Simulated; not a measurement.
# Fe6P3, PBE: a self-consistent calculation at fixed positions

Program: an electronic-structure code (development build), plane waves with its own PAW datasets. The cell is a slab in vacuum. It was generated, and needn't be a real material.

## Input

Lengths are in Å, energies in eV and positions fractional. Keys for the starting density, mixing and convergence are left out.

```yaml
crystal:
  lattice:
    - [5.49007, 0.0, 0.0]
    - [2.811236, 5.875671, 0.0]
    - [0.0, 0.0, 11.341994]
  atoms:
    - { symbol: Fe, position: [0.124528, 0.021123, 0.196903] }
    - { symbol: Fe, position: [0.671661, 0.170766, 0.134615] }
    - { symbol: Fe, position: [0.92074, 0.395864, 0.096635] }
    - { symbol: Fe, position: [0.471825, 0.619906, 0.150116] }
    - { symbol: Fe, position: [0.428962, 0.994518, 0.032297] }
    - { symbol: Fe, position: [0.919272, 0.777603, 0.124853] }
    - { symbol: P, position: [0.959115, 0.075682, 0.030009] }
    - { symbol: P, position: [0.304426, 0.422934, 0.072948] }
    - { symbol: P, position: [0.502904, 0.9681, 0.226567] }
kpoints:
  mp_grid: { grid: [4, 3, 1], shift: [0.5, 0.5, 0.0] }
magnetization:
  spin_polarized: false
scf:
  occupations: { method: fermi_dirac }
  lower_state_search: "off"
hamiltonian:
  pseudopotentials: { kind: paw }
  xc: pbe
basis:
  ecutwfc: 420
```

## Result

- Free energy: -29142.3262 eV per cell, -3238.0362 eV per atom (its zero depends on the PAW datasets)
- Energy extrapolated to zero smearing: -29142.0143 eV per cell
- Valence electrons: 111
- k-points at the start of the run: 6
- Spin: not polarised

Electrons near each atom are the smooth valence density's integral over a sphere (radii in Å: Fe 1.40, P 1.39). The spheres may overlap, only waves up to 11 Å⁻¹ are summed, and the values aren't ionic charges.

| Atom | Electrons |
|---|---|
| Fe 1 | 16.49 |
| Fe 2 | 17.11 |
| Fe 3 | 16.08 |
| Fe 4 | 15.86 |
| Fe 5 | 15.71 |
| Fe 6 | 15.90 |
| P 7 | 5.97 |
| P 8 | 5.14 |
| P 9 | 5.23 |

Long-wave Fourier components of the smooth valence density, as its integral over the cell times exp(-iG·r), in electrons:

| h k l | d, Å | Re | Im |
|---|---|---|---|
| 0 0 1 | 11.342 | 73.0 | -69.5 |
| 0 1 0 | 5.876 | 19.8 | -1.59 |
| 0 0 2 | 5.671 | 2.95 | -76.0 |
| 0 1 1 | 5.217 | 11.5 | -13.7 |
| 0 1 -1 | 5.217 | 8.75 | 7.90 |
| 1 1 0 | 4.995 | 4.84 | -11.0 |
| 1 0 0 | 4.952 | 0.28 | 5.18 |
| 1 1 1 | 4.572 | -9.06 | -16.7 |
| 1 1 -1 | 4.572 | 3.45 | 5.59 |
| 1 0 1 | 4.539 | 3.01 | 2.72 |
| 1 0 -1 | 4.539 | -5.14 | 8.92 |
| 0 1 2 | 4.080 | -1.26 | -7.85 |
| 0 1 -2 | 4.080 | -1.62 | -2.00 |
| 0 0 3 | 3.781 | -33.8 | -35.1 |

This state isn't known to be the ground state.
